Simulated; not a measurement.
# MoKRb2F6, PBE: a self-consistent calculation at fixed positions

Program: an electronic-structure code (development build), plane waves with its own PAW datasets. The cell is strained, with displaced atoms. It was generated, and needn't be a real material.

## Input

Lengths are in Å, energies in eV and positions fractional. Keys for the starting density, mixing and convergence are left out.

```yaml
crystal:
  lattice:
    - [0.006164, 4.336805, 4.435865]
    - [4.454097, -0.069631, 4.511659]
    - [4.223625, 4.182128, 0.160842]
  atoms:
    - { symbol: Mo, position: [0.007738, 0.977154, 0.035225] }
    - { symbol: K, position: [0.51512, 0.495587, 0.473197] }
    - { symbol: Rb, position: [0.255389, 0.294015, 0.22676] }
    - { symbol: Rb, position: [0.722611, 0.779794, 0.756001] }
    - { symbol: F, position: [0.771645, 0.230187, 0.243568] }
    - { symbol: F, position: [0.222553, 0.759162, 0.225586] }
    - { symbol: F, position: [0.266534, 0.752893, 0.762071] }
    - { symbol: F, position: [0.765396, 0.235776, 0.733366] }
    - { symbol: F, position: [0.230718, 0.228025, 0.759888] }
    - { symbol: F, position: [0.775871, 0.783561, 0.225052] }
kpoints:
  mp_grid: { grid: [4, 4, 4], shift: [0.0, 0.0, 0.0] }
magnetization:
  spin_polarized: false
scf:
  occupations: { method: fermi_dirac }
  lower_state_search: "off"
hamiltonian:
  pseudopotentials: { kind: paw }
  xc: pbe
basis:
  ecutwfc: 420
```

## Result

- Free energy: -17884.4892 eV per cell, -1788.4489 eV per atom (its zero depends on the PAW datasets)
- Energy extrapolated to zero smearing: -17884.2985 eV per cell
- Valence electrons: 83
- k-points at the start of the run: 36
- Spin: not polarised

Electrons near each atom are the smooth valence density's integral over a sphere (radii in Å: Mo 1.40, K 1.40, Rb 1.40, F 0.96). The spheres may overlap, only waves up to 11 Å⁻¹ are summed, and the values aren't ionic charges.

| Atom | Electrons |
|---|---|
| Mo 1 | 13.48 |
| K 2 | 8.18 |
| Rb 3 | 7.47 |
| Rb 4 | 7.47 |
| F 5 | 6.75 |
| F 6 | 6.87 |
| F 7 | 6.71 |
| F 8 | 6.70 |
| F 9 | 6.72 |
| F 10 | 6.78 |

Long-wave Fourier components of the smooth valence density, as its integral over the cell times exp(-iG·r), in electrons:

| h k l | d, Å | Re | Im |
|---|---|---|---|
| 0 1 0 | 5.154 | 7.34 | 1.35 |
| 1 1 1 | 5.043 | 9.72 | -1.98 |
| 1 0 0 | 5.039 | 6.29 | 0.10 |
| 0 0 1 | 4.801 | 7.13 | -3.12 |
| 1 1 0 | 4.388 | 18.4 | 2.95 |
| 0 1 1 | 4.327 | 17.4 | 4.13 |
| 1 0 1 | 4.289 | 17.4 | -7.11 |
| 1 2 1 | 3.169 | 11.2 | 0.93 |
| 1 -1 0 | 3.130 | 10.7 | 2.34 |
| 2 1 1 | 3.101 | 11.4 | -6.05 |
| 0 1 -1 | 3.034 | 9.91 | 2.60 |
| 1 0 -1 | 2.999 | 9.94 | 0.97 |
| 1 1 2 | 2.969 | 9.95 | -3.53 |
| 0 2 1 | 2.685 | 3.97 | -0.62 |

This state isn't known to be the ground state.
